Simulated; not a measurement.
# Ru4Ge4Lu4, PBE: a self-consistent calculation at fixed positions

Program: an electronic-structure code (development build), plane waves with its own PAW datasets. The cell is strained, with displaced atoms. It was generated, and needn't be a real material.

## Input

Lengths are in Å, energies in eV and positions fractional. Keys for the starting density, mixing and convergence are left out.

```yaml
crystal:
  lattice:
    - [7.074856, 0.001612, 0.046902]
    - [0.000999, 4.351679, -0.015635]
    - [0.049864, -0.026817, 7.448332]
  atoms:
    - { symbol: Ru, position: [0.177087, 0.180437, 0.569061] }
    - { symbol: Ru, position: [0.339573, 0.737134, 0.05215] }
    - { symbol: Ru, position: [0.640999, 0.226799, 0.918691] }
    - { symbol: Ru, position: [0.831663, 0.788163, 0.429845] }
    - { symbol: Ge, position: [0.777343, 0.255737, 0.620012] }
    - { symbol: Ge, position: [0.717737, 0.70897, 0.080288] }
    - { symbol: Ge, position: [0.298082, 0.227915, 0.889999] }
    - { symbol: Ge, position: [0.237743, 0.751607, 0.398194] }
    - { symbol: Lu, position: [0.47971, 0.25613, 0.30204] }
    - { symbol: Lu, position: [0.983072, 0.713442, 0.795396] }
    - { symbol: Lu, position: [0.007512, 0.224676, 0.171507] }
    - { symbol: Lu, position: [0.500779, 0.833718, 0.710023] }
kpoints:
  mp_grid: { grid: [3, 4, 3], shift: [0.5, 0.5, 0.5] }
magnetization:
  spin_polarized: false
scf:
  occupations: { method: fermi_dirac }
  lower_state_search: "off"
hamiltonian:
  pseudopotentials: { kind: paw }
  xc: pbe
basis:
  ecutwfc: 420
```

## Result

- Free energy: -99630.1284 eV per cell, -8302.5107 eV per atom (its zero depends on the PAW datasets)
- Energy extrapolated to zero smearing: -99629.9659 eV per cell
- Valence electrons: 220
- k-points at the start of the run: 18
- Spin: not polarised

Electrons near each atom are the smooth valence density's integral over a sphere (radii in Å: Ru 1.40, Ge 1.40, Lu 1.40). The spheres may overlap, only waves up to 11 Å⁻¹ are summed, and the values aren't ionic charges.

| Atom | Electrons |
|---|---|
| Ru 1 | 15.23 |
| Ru 2 | 15.23 |
| Ru 3 | 15.44 |
| Ru 4 | 15.03 |
| Ge 5 | 13.25 |
| Ge 6 | 13.16 |
| Ge 7 | 13.43 |
| Ge 8 | 13.25 |
| Lu 9 | 22.89 |
| Lu 10 | 22.90 |
| Lu 11 | 22.82 |
| Lu 12 | 23.21 |

Long-wave Fourier components of the smooth valence density, as its integral over the cell times exp(-iG·r), in electrons:

| h k l | d, Å | Re | Im |
|---|---|---|---|
| 0 0 1 | 7.448 | 5.87 | 7.88 |
| 1 0 0 | 7.074 | -6.66 | -2.71 |
| 1 0 1 | 5.164 | -11.0 | 0.66 |
| 1 0 -1 | 5.095 | 2.53 | 3.61 |
| 0 1 0 | 4.352 | 15.6 | -2.28 |
| 0 1 -1 | 3.769 | 15.4 | -8.49 |
| 0 1 1 | 3.745 | -34.2 | 5.92 |
| 0 0 2 | 3.724 | -17.5 | 0.71 |
| 1 1 0 | 3.707 | -12.3 | -0.90 |
| 1 -1 0 | 3.706 | -2.27 | -9.12 |
| 2 0 0 | 3.537 | 15.5 | 10.4 |
| 1 -1 1 | 3.335 | 4.44 | -14.0 |
| 1 1 1 | 3.320 | -1.38 | -19.4 |
| 1 1 -1 | 3.318 | -0.90 | 11.1 |

This state isn't known to be the ground state.
